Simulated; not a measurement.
# TiIn2Cl6, r2SCAN: a self-consistent calculation at fixed positions

Program: an electronic-structure code (development build), plane waves with its own PAW datasets. The cell is a known structure type with other elements put in, at an estimated volume. It was generated, and needn't be a real material.

## Input

Lengths are in Å, energies in eV and positions fractional. Keys for the starting density, mixing and convergence are left out.

```yaml
crystal:
  lattice:
    - [0.0, 4.67905245, 4.67905245]
    - [4.67905245, 0.0, 4.67905245]
    - [4.67905245, 4.67905245, 0.0]
  atoms:
    - { symbol: Ti, position: [0.0, 0.0, 0.0] }
    - { symbol: In, position: [0.25, 0.25, 0.25] }
    - { symbol: In, position: [0.75, 0.75, 0.75] }
    - { symbol: Cl, position: [0.765, 0.235, 0.235] }
    - { symbol: Cl, position: [0.235, 0.765, 0.235] }
    - { symbol: Cl, position: [0.235, 0.765, 0.765] }
    - { symbol: Cl, position: [0.765, 0.235, 0.765] }
    - { symbol: Cl, position: [0.235, 0.235, 0.765] }
    - { symbol: Cl, position: [0.765, 0.765, 0.235] }
kpoints:
  mp_grid: { grid: [4, 4, 4], shift: [0.0, 0.0, 0.0] }
magnetization:
  spin_polarized: false
scf:
  occupations: { method: fermi_dirac }
  lower_state_search: "off"
hamiltonian:
  pseudopotentials: { kind: paw }
  xc: r2scan
basis:
  ecutwfc: 500
```

## Result

- Free energy: -20241.3849 eV per cell, -2249.0428 eV per atom (its zero depends on the PAW datasets)
- Energy extrapolated to zero smearing: -20241.3848 eV per cell
- Valence electrons: 80
- k-points at the start of the run: 8
- Spin: not polarised

Electrons near each atom are the smooth valence density's integral over a sphere (radii in Å: Ti 1.40, In 1.40, Cl 1.28). The spheres may overlap, only waves up to 11 Å⁻¹ are summed, and the values aren't ionic charges.

| Atom | Electrons |
|---|---|
| Ti 1 | 11.87 |
| In 2 | 11.20 |
| In 3 | 11.20 |
| Cl 4 | 6.33 |
| Cl 5 | 6.33 |
| Cl 6 | 6.33 |
| Cl 7 | 6.33 |
| Cl 8 | 6.33 |
| Cl 9 | 6.33 |

Long-wave Fourier components of the smooth valence density, as its integral over the cell times exp(-iG·r), in electrons:

| h k l | d, Å | Re | Im |
|---|---|---|---|
| 0 1 0 | 5.403 | 13.1 | 0.00 |
| 1 0 0 | 5.403 | 13.1 | 0.00 |
| 0 0 1 | 5.403 | 13.1 | 0.00 |
| 1 1 1 | 5.403 | 13.1 | 0.00 |
| 0 1 1 | 4.679 | 0.20 | 0.00 |
| 1 0 1 | 4.679 | 0.20 | 0.00 |
| 1 1 0 | 4.679 | 0.20 | 0.00 |
| 1 -1 0 | 3.309 | 16.3 | 0.00 |
| 1 2 1 | 3.309 | 16.3 | 0.00 |
| 2 1 1 | 3.309 | 16.3 | 0.00 |
| 0 1 -1 | 3.309 | 16.3 | 0.00 |
| 1 0 -1 | 3.309 | 16.3 | 0.00 |
| 1 1 2 | 3.309 | 16.3 | 0.00 |
| 1 -1 1 | 2.822 | 6.23 | 0.00 |

This state isn't known to be the ground state.
